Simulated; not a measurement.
# Pb4Te2O10, PBE: a self-consistent calculation at fixed positions

Program: an electronic-structure code (development build), plane waves with its own PAW datasets. The cell is a slab in vacuum. It was generated, and needn't be a real material.

## Input

Lengths are in Å, energies in eV and positions fractional. Keys for the starting density, mixing and convergence are left out.

```yaml
crystal:
  lattice:
    - [7.162371, 0.0, 0.0]
    - [-3.409108, 6.460623, 0.0]
    - [0.0, 0.0, 20.41375178]
  atoms:
    - { symbol: Pb, position: [0.19448, 0.980071, 0.58276198] }
    - { symbol: Pb, position: [0.73412, 0.495504, 0.58150112] }
    - { symbol: Pb, position: [0.007848, 0.844745, 0.41657319] }
    - { symbol: Pb, position: [0.503763, 0.350802, 0.41977734] }
    - { symbol: Te, position: [0.618258, 0.931995, 0.49759869] }
    - { symbol: Te, position: [0.115849, 0.433674, 0.50049082] }
    - { symbol: O, position: [0.476319, 0.996793, 0.44213522] }
    - { symbol: O, position: [0.917516, 0.525905, 0.47798414] }
    - { symbol: O, position: [0.744777, 0.858531, 0.56633959] }
    - { symbol: O, position: [0.292203, 0.28349, 0.50971527] }
    - { symbol: O, position: [0.348222, 0.70823, 0.5310979] }
    - { symbol: O, position: [0.905412, 0.132378, 0.47374074] }
    - { symbol: O, position: [0.195999, 0.480942, 0.41638598] }
    - { symbol: O, position: [0.581812, 0.100358, 0.55744476] }
    - { symbol: O, position: [0.044012, 0.353674, 0.58361402] }
    - { symbol: O, position: [0.65965, 0.753032, 0.44711466] }
kpoints:
  mp_grid: { grid: [3, 3, 1], shift: [0.5, 0.5, 0.0] }
magnetization:
  spin_polarized: false
scf:
  occupations: { method: fermi_dirac }
  lower_state_search: "off"
hamiltonian:
  pseudopotentials: { kind: paw }
  xc: pbe
efield:
  axis: 3
  dipole_correction: true
  amplitude: 0.12
basis:
  ecutwfc: 420
```

## Result

- Free energy: -67245.7978 eV per cell, -4202.8624 eV per atom (its zero depends on the PAW datasets)
- Energy extrapolated to zero smearing: -67245.7786 eV per cell
- Valence electrons: 148
- k-points at the start of the run: 5
- Spin: not polarised

Electrons near each atom are the smooth valence density's integral over a sphere (radii in Å: Pb 1.40, Te 1.40, O 0.95). The spheres may overlap, only waves up to 11 Å⁻¹ are summed, and the values aren't ionic charges.

| Atom | Electrons |
|---|---|
| Pb 1 | 11.71 |
| Pb 2 | 11.75 |
| Pb 3 | 11.76 |
| Pb 4 | 11.79 |
| Te 5 | 16.16 |
| Te 6 | 15.51 |
| O 7 | 5.83 |
| O 8 | 5.70 |
| O 9 | 5.65 |
| O 10 | 5.63 |
| O 11 | 5.74 |
| O 12 | 5.74 |
| O 13 | 5.72 |
| O 14 | 5.72 |
| O 15 | 5.70 |
| O 16 | 5.79 |

Long-wave Fourier components of the smooth valence density, as the integral over the cell of the density times exp(-iG·r), in electrons:

| h k l | d, Å | Re | Im |
|---|---|---|---|
| 0 0 1 | 20.414 | -136 | 0.00 |
| 0 0 2 | 10.207 | 103 | 0.19 |
| 0 0 3 | 6.805 | -59.9 | -0.71 |
| 0 1 0 | 6.461 | -0.07 | -0.22 |
| 1 0 0 | 6.335 | 1.19 | 1.98 |
| 1 -1 0 | 6.193 | -2.18 | 5.71 |
| 0 1 1 | 6.160 | 1.56 | 2.16 |
| 0 1 -1 | 6.160 | -1.94 | -1.52 |
| 1 0 1 | 6.050 | -2.71 | 0.20 |
| 1 0 -1 | 6.050 | 1.64 | -4.29 |
| 1 -1 1 | 5.926 | 4.54 | -13.4 |
| 1 -1 -1 | 5.926 | 2.53 | -4.61 |
| 0 1 2 | 5.459 | -2.15 | -3.72 |
| 0 1 -2 | 5.459 | 3.69 | 2.49 |

This state isn't known to be the ground state.
